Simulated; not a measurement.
# HfAu, PBE: a self-consistent calculation at fixed positions

Program: an electronic-structure code (development build), plane waves with its own PAW datasets. The cell is a known structure type with other elements put in, at an estimated volume. It was generated, and needn't be a real material.

## Input

Lengths are in Å, energies in eV and positions fractional. Keys for the starting density, mixing and convergence are left out.

```yaml
crystal:
  lattice:
    - [3.301482, 0.0, 0.0]
    - [0.0, 3.301482, 0.0]
    - [0.0, 0.0, 3.301482]
  atoms:
    - { symbol: Hf, position: [0.0, 0.0, 0.0] }
    - { symbol: Au, position: [0.5, 0.5, 0.5] }
kpoints:
  mp_grid: { grid: [5, 5, 5], shift: [0.0, 0.0, 0.0] }
magnetization:
  spin_polarized: false
scf:
  occupations: { method: fermi_dirac }
  lower_state_search: "off"
hamiltonian:
  pseudopotentials: { kind: paw }
  xc: pbe
basis:
  ecutwfc: 420
```

## Result

- Free energy: -28871.4139 eV per cell, -14435.7069 eV per atom (its zero depends on the PAW datasets)
- Energy extrapolated to zero smearing: -28871.3783 eV per cell
- Valence electrons: 45
- k-points at the start of the run: 10
- Spin: not polarised

Electrons near each atom are the smooth valence density's integral over a sphere (radii in Å: Hf 1.40, Au 1.40). The spheres may overlap, only waves up to 11 Å⁻¹ are summed, and the values aren't ionic charges.

| Atom | Electrons |
|---|---|
| Hf 1 | 24.04 |
| Au 2 | 18.14 |

Long-wave Fourier components of the smooth valence density, as the integral over the cell of the density times exp(-iG·r), in electrons:

| h k l | d, Å | Re | Im |
|---|---|---|---|
| 0 0 1 | 3.301 | 5.77 | 0.00 |
| 0 1 0 | 3.301 | 5.77 | 0.00 |
| 1 0 0 | 3.301 | 5.77 | 0.00 |
| 0 1 1 | 2.334 | 23.1 | 0.00 |
| 0 1 -1 | 2.334 | 23.1 | 0.00 |
| 1 0 1 | 2.334 | 23.1 | 0.00 |
| 1 0 -1 | 2.334 | 23.1 | 0.00 |
| 1 1 0 | 2.334 | 23.1 | 0.00 |
| 1 -1 0 | 2.334 | 23.1 | 0.00 |
| 1 1 1 | 1.906 | 5.09 | 0.00 |
| 1 1 -1 | 1.906 | 5.09 | 0.00 |
| 1 -1 1 | 1.906 | 5.09 | 0.00 |
| 1 -1 -1 | 1.906 | 5.09 | 0.00 |
| 0 0 2 | 1.651 | 14.1 | 0.00 |

This state isn't known to be the ground state.
